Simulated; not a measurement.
# Sn4S4, LDA: a self-consistent calculation at fixed positions

Program: an electronic-structure code (development build), plane waves with its own PAW datasets. The cell is a known structure type with other elements put in, then strained and with its atoms displaced. It was generated, and needn't be a real material.

## Input

Lengths are in Å, energies in eV and positions fractional. Keys for the starting density, mixing and convergence are left out.

```yaml
crystal:
  lattice:
    - [1.940841, 3.265596, -0.100329]
    - [-1.92471, 3.256283, 0.015596]
    - [-0.50121, -0.211512, 16.586663]
  atoms:
    - { symbol: Sn, position: [0.34668, 0.334622, 0.170406] }
    - { symbol: Sn, position: [0.649409, 0.662034, 0.678923] }
    - { symbol: Sn, position: [0.336799, 0.321115, 0.330377] }
    - { symbol: Sn, position: [0.642692, 0.679186, 0.831838] }
    - { symbol: S, position: [0.353265, 0.287439, 0.595039] }
    - { symbol: S, position: [0.662438, 0.654955, 0.102901] }
    - { symbol: S, position: [0.343652, 0.350651, 0.900421] }
    - { symbol: S, position: [0.663104, 0.685577, 0.402149] }
kpoints:
  mp_grid: { grid: [5, 5, 1], shift: [0.0, 0.5, 0.0] }
magnetization:
  spin_polarized: false
scf:
  occupations: { method: cold, width: 0.2328 }
  lower_state_search: "off"
hamiltonian:
  pseudopotentials: { kind: paw }
  xc: lda
total_charge: -2
basis:
  ecutwfc: 420
```

## Result

- Free energy: -26978.9561 eV per cell, -3372.3695 eV per atom (its zero depends on the PAW datasets)
- Energy extrapolated to zero smearing: -26978.9599 eV per cell
- Valence electrons: 82
- k-points at the start of the run: 13
- Spin: not polarised

Electrons near each atom are the smooth valence density's integral over a sphere (radii in Å: Sn 1.40, S 1.32). The spheres may overlap, only waves up to 11 Å⁻¹ are summed, and the values aren't ionic charges.

| Atom | Electrons |
|---|---|
| Sn 1 | 12.57 |
| Sn 2 | 12.49 |
| Sn 3 | 12.54 |
| Sn 4 | 12.61 |
| S 5 | 5.36 |
| S 6 | 5.50 |
| S 7 | 5.50 |
| S 8 | 5.46 |

Long-wave Fourier components of the smooth valence density, as its integral over the cell times exp(-iG·r), in electrons:

| h k l | d, Å | Re | Im |
|---|---|---|---|
| 0 0 1 | 16.560 | 0.55 | 0.10 |
| 0 0 2 | 8.280 | -21.4 | 1.04 |
| 0 0 3 | 5.520 | -1.11 | -1.33 |
| 0 0 4 | 4.140 | -27.6 | 1.05 |
| 1 0 0 | 3.327 | -27.1 | -0.52 |
| 0 1 0 | 3.316 | -22.2 | -0.20 |
| 0 0 5 | 3.312 | -2.03 | 2.03 |
| 1 0 -1 | 3.304 | 18.8 | 1.59 |
| 0 1 1 | 3.276 | -22.3 | 1.10 |
| 1 1 0 | 3.260 | -21.4 | -0.74 |
| 0 1 -1 | 3.228 | 19.3 | 0.99 |
| 1 0 1 | 3.222 | -19.6 | -0.79 |
| 1 1 -1 | 3.214 | -19.9 | -1.08 |
| 1 1 1 | 3.183 | 22.3 | 1.23 |

This state isn't known to be the ground state.
